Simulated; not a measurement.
# Zr2Ge4, a composed functional: a self-consistent calculation at fixed positions

Program: an electronic-structure code (development build), plane waves with its own PAW datasets. The cell is a known structure type with other elements put in, at an estimated volume. It was generated, and needn't be a real material.

## Input

Lengths are in Å, energies in eV and positions fractional. Keys for the starting density, mixing and convergence are left out.

```yaml
crystal:
  lattice:
    - [3.741185, 0.0, 0.0]
    - [1.870593, -7.356076, 0.0]
    - [0.0, 0.0, -3.706278]
  atoms:
    - { symbol: Zr, position: [0.106, 0.788, 0.75] }
    - { symbol: Zr, position: [0.894, 0.212, 0.25] }
    - { symbol: Ge, position: [0.75, 0.5, 0.75] }
    - { symbol: Ge, position: [0.25, 0.5, 0.25] }
    - { symbol: Ge, position: [0.441, 0.118, 0.75] }
    - { symbol: Ge, position: [0.559, 0.882, 0.25] }
kpoints:
  mp_grid: { grid: [5, 3, 5], shift: [0.0, 0.0, 0.5] }
magnetization:
  spin_polarized: false
scf:
  occupations: { method: gaussian, width: 0.0763 }
  lower_state_search: "off"
hamiltonian:
  pseudopotentials: { kind: paw }
  xc: { exchange: { slater: 0.84, b88: 0.16 }, correlation: pbe }
basis:
  ecutwfc: 420
```

## Result

- Free energy: -24924.6166 eV per cell, -4154.1028 eV per atom (its zero depends on the PAW datasets)
- Energy extrapolated to zero smearing: -24924.6129 eV per cell
- Valence electrons: 80
- k-points at the start of the run: 24
- Spin: not polarised

Electrons near each atom are the smooth valence density's integral over a sphere (radii in Å: Zr 1.40, Ge 1.40). The spheres may overlap, only waves up to 11 Å⁻¹ are summed, and the values aren't ionic charges.

| Atom | Electrons |
|---|---|
| Zr 1 | 10.22 |
| Zr 2 | 10.22 |
| Ge 3 | 13.20 |
| Ge 4 | 13.20 |
| Ge 5 | 13.25 |
| Ge 6 | 13.25 |

Long-wave Fourier components of the smooth valence density, as its integral over the cell times exp(-iG·r), in electrons:

| h k l | d, Å | Re | Im |
|---|---|---|---|
| 0 1 0 | 7.356 | -1.88 | 0.00 |
| 0 2 0 | 3.678 | 10.3 | 0.00 |
| 1 0 0 | 3.626 | -8.49 | 0.00 |
| 1 1 0 | 3.626 | -8.49 | 0.00 |
| 0 1 1 | 3.310 | 0.98 | 0.00 |
| 0 1 -1 | 3.310 | -0.98 | 0.00 |
| 1 2 0 | 2.974 | -13.4 | 0.00 |
| 1 -1 0 | 2.974 | -13.4 | 0.00 |
| 0 2 1 | 2.611 | 13.2 | 0.00 |
| 0 2 -1 | 2.611 | -13.2 | 0.00 |
| 1 0 1 | 2.592 | -5.25 | 0.00 |
| 1 0 -1 | 2.592 | 5.25 | 0.00 |
| 1 1 1 | 2.592 | 5.25 | 0.00 |
| 1 1 -1 | 2.592 | -5.25 | 0.00 |

This state isn't known to be the ground state.
